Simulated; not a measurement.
# Ca3Cr2F8O4, PBE: a self-consistent calculation at fixed positions

Program: an electronic-structure code (development build), plane waves with its own PAW datasets. The cell is a crystal's, with a point defect. It was generated, and needn't be a real material.

## Input

Lengths are in Å, energies in eV and positions fractional. Keys for the starting density, mixing and convergence are left out.

```yaml
crystal:
  lattice:
    - [5.193534, -0.060151, 0.00771]
    - [-2.534794, 6.84018, -0.010328]
    - [-0.590913, -1.755708, 6.789079]
  atoms:
    - { symbol: Ca, position: [0.352734, 0.382122, 0.219739] }
    - { symbol: Ca, position: [0.63694, 0.608702, 0.780176] }
    - { symbol: Cr, position: [0.992379, 0.818962, 0.33036] }
    - { symbol: Cr, position: [0.000921, 0.171219, 0.673542] }
    - { symbol: F, position: [0.232913, 0.706538, 0.295613] }
    - { symbol: F, position: [0.76553, 0.310947, 0.709716] }
    - { symbol: F, position: [0.181622, 0.022792, 0.212747] }
    - { symbol: F, position: [0.799111, 0.963811, 0.787624] }
    - { symbol: F, position: [0.7429, 0.68549, 0.123448] }
    - { symbol: F, position: [0.268985, 0.322418, 0.880205] }
    - { symbol: F, position: [0.224302, 0.372369, 0.531036] }
    - { symbol: F, position: [0.766884, 0.621083, 0.463043] }
    - { symbol: O, position: [0.786863, 0.258785, 0.148222] }
    - { symbol: O, position: [0.211508, 0.73654, 0.840387] }
    - { symbol: O, position: [0.222544, 0.000701, 0.594283] }
    - { symbol: O, position: [0.801912, 0.008692, 0.423544] }
    - { symbol: Ca, position: [0.496603, 0.094065, 0.863277] }
kpoints:
  mp_grid: { grid: [4, 3, 3], shift: [0.5, 0.0, 0.5] }
magnetization:
  spin_polarized: false
scf:
  occupations: { method: fermi_dirac }
  lower_state_search: "off"
hamiltonian:
  pseudopotentials: { kind: paw }
  xc: pbe
basis:
  ecutwfc: 420
```

## Result

- Free energy: -20949.6449 eV per cell, -1232.3321 eV per atom (its zero depends on the PAW datasets)
- Energy extrapolated to zero smearing: -20949.2983 eV per cell
- Valence electrons: 138
- k-points at the start of the run: 18
- Spin: not polarised

Electrons near each atom are the smooth valence density's integral over a sphere (radii in Å: Ca 1.40, Cr 1.40, F 0.96, O 0.95). The spheres may overlap, only waves up to 11 Å⁻¹ are summed, and the values aren't ionic charges.

| Atom | Electrons |
|---|---|
| Ca 1 | 8.34 |
| Ca 2 | 8.34 |
| Cr 3 | 15.03 |
| Cr 4 | 14.68 |
| F 5 | 6.71 |
| F 6 | 6.74 |
| F 7 | 6.69 |
| F 8 | 6.75 |
| F 9 | 6.78 |
| F 10 | 6.80 |
| F 11 | 6.70 |
| F 12 | 6.70 |
| O 13 | 5.41 |
| O 14 | 5.36 |
| O 15 | 5.58 |
| O 16 | 5.49 |
| Ca 17 | 8.85 |

Long-wave Fourier components of the smooth valence density, as its integral over the cell times exp(-iG·r), in electrons:

| h k l | d, Å | Re | Im |
|---|---|---|---|
| 0 0 1 | 6.788 | -10.3 | 7.07 |
| 0 1 0 | 6.590 | 9.91 | -4.39 |
| 0 1 -1 | 5.467 | -25.8 | -8.24 |
| 1 -1 0 | 4.856 | 24.7 | -5.16 |
| 1 0 0 | 4.780 | 17.8 | 0.20 |
| 1 0 -1 | 4.260 | -10.7 | 6.86 |
| 0 1 1 | 4.226 | 17.6 | 1.57 |
| 1 -1 1 | 3.978 | -25.0 | -6.97 |
| 1 -1 -1 | 3.922 | 8.92 | 2.27 |
| 1 0 1 | 3.632 | -25.5 | -6.07 |
| 0 0 2 | 3.394 | -31.2 | 6.24 |
| 1 -2 0 | 3.389 | -28.8 | -4.59 |
| 0 1 -2 | 3.385 | 15.6 | -4.27 |
| 1 1 0 | 3.312 | 7.69 | 3.40 |

This state isn't known to be the ground state.
